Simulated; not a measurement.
# Se2Sc2, RPBE: a self-consistent calculation at fixed positions

Program: an electronic-structure code (development build), plane waves with its own PAW datasets. The cell is a known structure type with other elements put in, at an estimated volume, with no exact symmetry. It was generated, and needn't be a real material.

## Input

Lengths are in Å, energies in eV and positions fractional. Keys for the starting density, mixing and convergence are left out.

```yaml
crystal:
  lattice:
    - [-2.6527276, -0.01240248, 2.65218369]
    - [2.63294725, 0.04637658, 2.63240335]
    - [0.05878006, 5.42781414, 0.0339741]
  atoms:
    - { symbol: Se, position: [0.006111, 0.049319, 0.488953] }
    - { symbol: Se, position: [0.518021, 0.578345, 0.982673] }
    - { symbol: Sc, position: [0.96267, 0.030972, 0.023198] }
    - { symbol: Sc, position: [0.532024, 0.494937, 0.492246] }
kpoints:
  mp_grid: { grid: [5, 5, 4], shift: [0.0, 0.5, 0.5] }
magnetization:
  spin_polarized: false
scf:
  occupations: { method: fermi_dirac }
  lower_state_search: "off"
hamiltonian:
  pseudopotentials: { kind: paw }
  xc: rpbe
basis:
  ecutwfc: 420
```

## Result

- Free energy: -15235.7414 eV per cell, -3808.9353 eV per atom (its zero depends on the PAW datasets)
- Energy extrapolated to zero smearing: -15235.6980 eV per cell
- Valence electrons: 54
- k-points at the start of the run: 50
- Spin: not polarised

Electrons near each atom are the smooth valence density's integral over a sphere (radii in Å: Se 1.40, Sc 1.40). The spheres may overlap, only waves up to 11 Å⁻¹ are summed, and the values aren't ionic charges.

| Atom | Electrons |
|---|---|
| Se 1 | 15.42 |
| Se 2 | 15.41 |
| Sc 3 | 9.82 |
| Sc 4 | 9.78 |

Long-wave Fourier components of the smooth valence density, as the integral over the cell of the density times exp(-iG·r), in electrons:

| h k l | d, Å | Re | Im |
|---|---|---|---|
| 0 0 1 | 5.426 | -0.14 | -1.21 |
| 1 0 0 | 3.751 | 0.01 | 4.22 |
| 0 1 0 | 3.722 | 0.75 | 0.37 |
| 0 1 1 | 3.105 | -8.54 | 5.23 |
| 1 0 -1 | 3.095 | -9.60 | 4.52 |
| 1 0 1 | 3.076 | -9.35 | -0.72 |
| 0 1 -1 | 3.035 | -6.45 | 9.98 |
| 0 0 2 | 2.713 | 31.4 | 2.48 |
| 1 -1 0 | 2.642 | 29.5 | 7.40 |
| 1 1 0 | 2.642 | 28.8 | -9.77 |
| 1 -1 -1 | 2.397 | -0.74 | 4.84 |
| 1 1 1 | 2.388 | -0.78 | -1.78 |
| 1 1 -1 | 2.364 | -1.42 | -0.22 |
| 1 -1 1 | 2.355 | -0.63 | 3.53 |

This state isn't known to be the ground state.
